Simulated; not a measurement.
# ZrTlNi2, HSE06: a self-consistent calculation at fixed positions

Program: an electronic-structure code (development build), plane waves with its own PAW datasets. The cell is a known structure type with other elements put in, then strained and with its atoms displaced. It was generated, and needn't be a real material.

## Input

Lengths are in Å, energies in eV and positions fractional. Keys for the starting density, mixing and convergence are left out.

```yaml
crystal:
  lattice:
    - [0.010769, 3.239319, 3.168579]
    - [3.14891, 0.043522, 3.135826]
    - [3.162255, 3.219911, 0.030177]
  atoms:
    - { symbol: Zr, position: [0.505532, 0.532643, 0.484909] }
    - { symbol: Tl, position: [0.965759, 0.037481, 0.020428] }
    - { symbol: Ni, position: [0.286182, 0.194074, 0.281712] }
    - { symbol: Ni, position: [0.769929, 0.756793, 0.721515] }
kpoints:
  mp_grid: { grid: [3, 3, 3], shift: [0, 0, 0] }
magnetization:
  spin_polarized: false
scf:
  occupations: { method: fermi_dirac }
hamiltonian:
  pseudopotentials: { kind: paw }
  xc: hse06
basis:
  ecutwfc: 420
```

## Result

The hybrid ran on the mesh above. Its free energy and density were then corrected to a 5×5×5 mesh, by adding the change that a PBE run showed between the two meshes.

- Free energy: -27309.6274 eV per cell, -6827.4068 eV per atom (its zero depends on the PAW datasets)
- Valence electrons: 61
- k-points at the start of the run: 14
- Spin: not polarised

Electrons near each atom are the smooth valence density's integral over a sphere (radii in Å: Zr 1.40, Tl 1.40, Ni 1.38). The spheres may overlap, only waves up to 11 Å⁻¹ are summed, and the values aren't ionic charges.

| Atom | Electrons |
|---|---|
| Zr 1 | 10.01 |
| Tl 2 | 11.64 |
| Ni 3 | 17.88 |
| Ni 4 | 17.83 |

Long-wave Fourier components of the smooth valence density, as its integral over the cell times exp(-iG·r), in electrons:

| h k l | d, Å | Re | Im |
|---|---|---|---|
| 1 1 1 | 3.686 | 2.45 | -0.24 |
| 1 0 0 | 3.670 | -0.53 | 2.30 |
| 0 0 1 | 3.640 | -4.49 | -1.69 |
| 0 1 0 | 3.620 | 6.86 | 0.44 |
| 1 0 1 | 3.207 | -13.3 | 6.16 |
| 0 1 1 | 3.150 | -14.8 | -7.35 |
| 1 1 0 | 3.137 | -14.5 | -1.03 |
| 2 1 1 | 2.265 | 31.1 | -5.17 |
| 1 1 2 | 2.256 | 30.9 | -2.42 |
| 1 -1 0 | 2.239 | 29.0 | -4.61 |
| 1 0 -1 | 2.224 | 30.4 | -2.72 |
| 1 2 1 | 2.222 | 30.2 | -0.21 |
| 0 1 -1 | 2.221 | 29.0 | 1.89 |
| 2 1 2 | 1.942 | -5.03 | 1.25 |

This state isn't known to be the ground state.
